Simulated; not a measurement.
# SeBi2O2, a composed functional: a self-consistent calculation at fixed positions

Program: an electronic-structure code (development build), plane waves with its own PAW datasets. The cell is strained, with displaced atoms. It was generated, and needn't be a real material.

## Input

Lengths are in Å, energies in eV and positions fractional. Keys for the starting density, mixing and convergence are left out.

```yaml
crystal:
  lattice:
    - [0.021679, 3.888906, -0.017941]
    - [3.835043, 0.021679, 0.004006]
    - [1.922074, 1.983449, -6.077253]
  atoms:
    - { symbol: Se, position: [0.997922, 0.011496, 0.978036] }
    - { symbol: Bi, position: [0.391188, 0.31444, 0.291192] }
    - { symbol: Bi, position: [0.636109, 0.649649, 0.702898] }
    - { symbol: O, position: [0.482554, 0.023321, 0.994008] }
    - { symbol: O, position: [0.017848, 0.475947, 0.017268] }
kpoints:
  mp_grid: { grid: [3, 3, 2], shift: [0, 0, 0] }
magnetization:
  spin_polarized: false
scf:
  occupations: { method: fermi_dirac }
hamiltonian:
  pseudopotentials: { kind: paw }
  xc: { preset: r2scan0, exx: 0.101 }
basis:
  ecutwfc: 500
```

## Result

The hybrid ran on the mesh above. Its free energy and density were then corrected to a 5×5×3 mesh, by adding the change that an r2SCAN run showed between the two meshes.

- Free energy: -31427.9495 eV per cell, -6285.5899 eV per atom (its zero depends on the PAW datasets)
- Valence electrons: 58
- k-points at the start of the run: 10
- Spin: not polarised

Electrons near each atom are the smooth valence density's integral over a sphere (radii in Å: Se 1.40, Bi 1.40, O 0.95). The spheres may overlap, only waves up to 11 Å⁻¹ are summed, and the values aren't ionic charges.

| Atom | Electrons |
|---|---|
| Se 1 | 15.75 |
| Bi 2 | 12.59 |
| Bi 3 | 12.64 |
| O 4 | 5.77 |
| O 5 | 5.77 |

Long-wave Fourier components of the smooth valence density, as the integral over the cell of the density times exp(-iG·r), in electrons:

| h k l | d, Å | Re | Im |
|---|---|---|---|
| 0 0 1 | 6.070 | 18.3 | 1.44 |
| 1 0 1 | 3.713 | 3.00 | 0.62 |
| 1 0 0 | 3.693 | -1.44 | 0.26 |
| 0 1 0 | 3.659 | 2.81 | -3.31 |
| 0 1 1 | 3.655 | -1.01 | -1.65 |
| 0 0 2 | 3.035 | 5.64 | 1.75 |
| 1 0 2 | 2.817 | 23.9 | 0.06 |
| 1 0 -1 | 2.791 | 22.6 | -2.90 |
| 0 1 -1 | 2.787 | 23.9 | -2.65 |
| 0 1 2 | 2.780 | 22.5 | 3.92 |
| 1 1 1 | 2.746 | 15.9 | 1.80 |
| 1 -1 0 | 2.715 | 15.2 | -1.73 |
| 1 1 2 | 2.507 | -2.11 | 2.37 |
| 1 1 0 | 2.497 | -1.35 | -0.63 |

This state isn't known to be the ground state.
